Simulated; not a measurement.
# Tb2Si2, PBE +U: a self-consistent calculation at fixed positions

Program: an electronic-structure code (development build), plane waves with its own PAW datasets. The cell is a known structure type with other elements put in, then strained and with its atoms displaced. It was generated, and needn't be a real material.

## Input

Lengths are in Å, energies in eV and positions fractional. Keys for the starting density, mixing and convergence are left out.

```yaml
crystal:
  lattice:
    - [4.135394, -0.21285, 0.047737]
    - [2.333044, -5.634143, 0.078458]
    - [-0.043714, 0.040099, -3.909345]
  atoms:
    - { symbol: Tb, position: [0.137488, 0.717644, 0.747967] }
    - { symbol: Tb, position: [0.855519, 0.291905, 0.278843] }
    - { symbol: Si, position: [0.417057, 0.150974, 0.727824] }
    - { symbol: Si, position: [0.562845, 0.850299, 0.277009] }
kpoints:
  mp_grid: { grid: [5, 3, 5], shift: [0.0, 0.5, 0.0] }
magnetization:
  spin_polarized: false
scf:
  occupations: { method: fermi_dirac }
hamiltonian:
  pseudopotentials: { kind: paw }
  xc: pbe
  hubbard:
    projectors: all-electron-ortho-atomic
    sites: [{ species: Tb, l: f, u_eff: 6.83 }]
basis:
  ecutwfc: 420
```

## Result

- Free energy: -21147.8643 eV per cell, -5286.9661 eV per atom (its zero depends on the PAW datasets)
- Energy extrapolated to zero smearing: -21147.7958 eV per cell
- Valence electrons: 46
- k-points at the start of the run: 38
- Spin: not polarised

Electrons near each atom are the smooth valence density's integral over a sphere (radii in Å: Tb 1.40, Si 1.40). The spheres may overlap, only waves up to 11 Å⁻¹ are summed, and the values aren't ionic charges.

| Atom | Electrons |
|---|---|
| Tb 1 | 16.77 |
| Tb 2 | 16.78 |
| Si 3 | 3.43 |
| Si 4 | 3.42 |

Eigenvalues of the Hubbard occupation matrices (for one spin):

- Tb 1 4f: 0.01 0.01 0.03 1.00 1.00 1.00 1.00
- Tb 2 4f: 0.01 0.01 0.03 1.00 1.00 1.00 1.00

Long-wave Fourier components of the smooth valence density, as its integral over the cell times exp(-iG·r), in electrons:

| h k l | d, Å | Re | Im |
|---|---|---|---|
| 0 1 0 | 5.506 | -4.06 | 0.21 |
| 1 1 0 | 3.990 | 13.3 | -0.35 |
| 0 0 1 | 3.908 | -3.30 | 0.23 |
| 1 0 0 | 3.739 | 13.8 | 0.17 |
| 0 1 -1 | 3.215 | 21.5 | 1.27 |
| 0 1 1 | 3.159 | -20.6 | 2.55 |
| 1 2 0 | 2.886 | -20.5 | 0.76 |
| 1 1 -1 | 2.831 | 17.1 | 1.31 |
| 1 1 1 | 2.755 | -18.5 | 1.64 |
| 0 2 0 | 2.753 | -19.7 | 1.15 |
| 1 0 -1 | 2.720 | -17.9 | -1.89 |
| 1 0 1 | 2.684 | 15.6 | -0.86 |
| 1 -1 0 | 2.615 | -18.5 | -0.96 |
| 1 2 -1 | 2.355 | 9.82 | 0.47 |

This state isn't known to be the ground state.
